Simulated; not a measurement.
# Te2VO8Cr, PBE: a self-consistent calculation at fixed positions

Program: an electronic-structure code (development build), plane waves with its own PAW datasets. The cell is a known structure type with other elements put in, at an estimated volume. It was generated, and needn't be a real material.

## Input

Lengths are in Å, energies in eV and positions fractional. Keys for the starting density, mixing and convergence are left out.

```yaml
crystal:
  lattice:
    - [5.58651, 0.0, 0.0]
    - [-2.793255, 4.838064, 0.0]
    - [0.0, 0.0, 7.869658]
  atoms:
    - { symbol: Te, position: [0.6667, 0.3333, 0.28729] }
    - { symbol: Te, position: [0.3333, 0.6667, 0.71271] }
    - { symbol: V, position: [0.0, 0.0, 0.5] }
    - { symbol: O, position: [0.6667, 0.3333, 0.0735] }
    - { symbol: O, position: [0.3333, 0.6667, 0.9265] }
    - { symbol: Cr, position: [0.0, 0.0, 0.0] }
    - { symbol: O, position: [0.1627, 0.8373, 0.6445] }
    - { symbol: O, position: [0.1627, 0.3254, 0.6445] }
    - { symbol: O, position: [0.6746, 0.8373, 0.6445] }
    - { symbol: O, position: [0.8373, 0.1627, 0.3555] }
    - { symbol: O, position: [0.3254, 0.1627, 0.3555] }
    - { symbol: O, position: [0.8373, 0.6746, 0.3555] }
kpoints:
  mp_grid: { grid: [4, 4, 3], shift: [0.0, 0.0, 0.0] }
magnetization:
  spin_polarized: false
scf:
  occupations: { method: cold, width: 0.1162 }
  lower_state_search: "off"
hamiltonian:
  pseudopotentials: { kind: paw }
  xc: pbe
basis:
  ecutwfc: 420
```

## Result

- Free energy: -24771.1749 eV per cell, -2064.2646 eV per atom (its zero depends on the PAW datasets)
- Energy extrapolated to zero smearing: -24771.1633 eV per cell
- Valence electrons: 107
- k-points at the start of the run: 17
- Spin: not polarised

Electrons near each atom are the smooth valence density's integral over a sphere (radii in Å: Te 1.40, V 1.40, O 0.95, Cr 1.40). The spheres may overlap, only waves up to 11 Å⁻¹ are summed, and the values aren't ionic charges.

| Atom | Electrons |
|---|---|
| Te 1 | 16.58 |
| Te 2 | 16.58 |
| V 3 | 13.07 |
| O 4 | 5.81 |
| O 5 | 5.81 |
| Cr 6 | 12.47 |
| O 7 | 5.87 |
| O 8 | 5.87 |
| O 9 | 5.87 |
| O 10 | 5.87 |
| O 11 | 5.87 |
| O 12 | 5.87 |

Long-wave Fourier components of the smooth valence density, as its integral over the cell times exp(-iG·r), in electrons:

| h k l | d, Å | Re | Im |
|---|---|---|---|
| 0 0 1 | 7.870 | -16.6 | 0.00 |
| 0 1 0 | 4.838 | 10.7 | 0.00 |
| 1 0 0 | 4.838 | 10.7 | 0.00 |
| 1 -1 0 | 4.838 | 10.6 | 0.00 |
| 0 1 1 | 4.122 | -34.5 | 0.00 |
| 0 1 -1 | 4.122 | 25.1 | 0.00 |
| 1 0 1 | 4.122 | 25.1 | 0.00 |
| 1 0 -1 | 4.122 | -34.5 | 0.00 |
| 1 -1 1 | 4.122 | -34.5 | 0.00 |
| 1 -1 -1 | 4.122 | 25.1 | 0.00 |
| 0 0 2 | 3.935 | -0.57 | 0.00 |
| 0 1 2 | 3.053 | 30.0 | 0.00 |
| 0 1 -2 | 3.053 | 13.8 | 0.00 |
| 1 0 2 | 3.053 | 13.8 | 0.00 |

This state isn't known to be the ground state.
